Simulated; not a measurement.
# Y2P2O8, r2SCAN: a self-consistent calculation at fixed positions

Program: an electronic-structure code (development build), plane waves with its own PAW datasets. The cell matches entry 1011143 of the Crystallography Open Database, at 1.034 times its volume per atom.

## Input

Lengths are in Å, energies in eV and positions fractional. Keys for the starting density, mixing and convergence are left out.

```yaml
crystal:
  lattice:
    - [-3.46991, 3.46991, 3.122009]
    - [3.46991, -3.46991, 3.122009]
    - [3.46991, 3.46991, -3.122009]
  atoms:
    - { symbol: "Y", position: [0.0, 0.0, 0.0] }
    - { symbol: "Y", position: [0.75, 0.25, 0.5] }
    - { symbol: P, position: [0.5, 0.5, 0.0] }
    - { symbol: P, position: [0.25, 0.75, 0.5] }
    - { symbol: O, position: [0.481, 0.304, 0.177] }
    - { symbol: O, position: [0.054, 0.377, 0.323] }
    - { symbol: O, position: [0.127, 0.304, 0.823] }
    - { symbol: O, position: [0.054, 0.731, 0.677] }
    - { symbol: O, position: [0.269, 0.946, 0.323] }
    - { symbol: O, position: [0.696, 0.519, 0.823] }
    - { symbol: O, position: [0.623, 0.946, 0.677] }
    - { symbol: O, position: [0.696, 0.873, 0.177] }
kpoints:
  mp_grid: { grid: [4, 4, 4], shift: [0.0, 0.0, 0.0] }
magnetization:
  spin_polarized: false
scf:
  occupations: { method: fermi_dirac }
  lower_state_search: "off"
hamiltonian:
  pseudopotentials: { kind: paw }
  xc: r2scan
basis:
  ecutwfc: 500
```

## Result

- Free energy: -13799.2700 eV per cell, -1149.9392 eV per atom (its zero depends on the PAW datasets)
- Energy extrapolated to zero smearing: -13799.2700 eV per cell
- Valence electrons: 80
- k-points at the start of the run: 13
- Spin: not polarised

Electrons near each atom are the smooth valence density's integral over a sphere (radii in Å: Y 1.40, P 1.39, O 0.95). The spheres may overlap, only waves up to 11 Å⁻¹ are summed, and the values aren't ionic charges.

| Atom | Electrons |
|---|---|
| Y 1 | 9.11 |
| Y 2 | 9.11 |
| P 3 | 6.43 |
| P 4 | 6.43 |
| O 5 | 5.78 |
| O 6 | 5.78 |
| O 7 | 5.78 |
| O 8 | 5.78 |
| O 9 | 5.78 |
| O 10 | 5.78 |
| O 11 | 5.78 |
| O 12 | 5.78 |

Long-wave Fourier components of the smooth valence density, as its integral over the cell times exp(-iG·r), in electrons:

| h k l | d, Å | Re | Im |
|---|---|---|---|
| 0 1 0 | 4.642 | 5.22 | -5.22 |
| 0 1 -1 | 4.642 | 5.22 | 5.22 |
| 1 0 0 | 4.642 | 5.22 | 5.22 |
| 1 0 -1 | 4.642 | 5.22 | -5.22 |
| 1 -1 -1 | 3.470 | 23.6 | 0.00 |
| 1 -1 1 | 3.470 | 23.6 | 0.00 |
| 0 1 1 | 2.779 | -4.32 | -4.32 |
| 0 1 -2 | 2.779 | -4.32 | 4.32 |
| 1 0 1 | 2.779 | -4.32 | 4.32 |
| 1 0 -2 | 2.779 | -4.32 | -4.32 |
| 1 -2 0 | 2.779 | -4.32 | 4.32 |
| 1 -2 1 | 2.779 | -4.32 | -4.32 |
| 2 -1 0 | 2.779 | -4.32 | 4.32 |
| 2 -1 -1 | 2.779 | -4.32 | -4.32 |

This state isn't known to be the ground state.
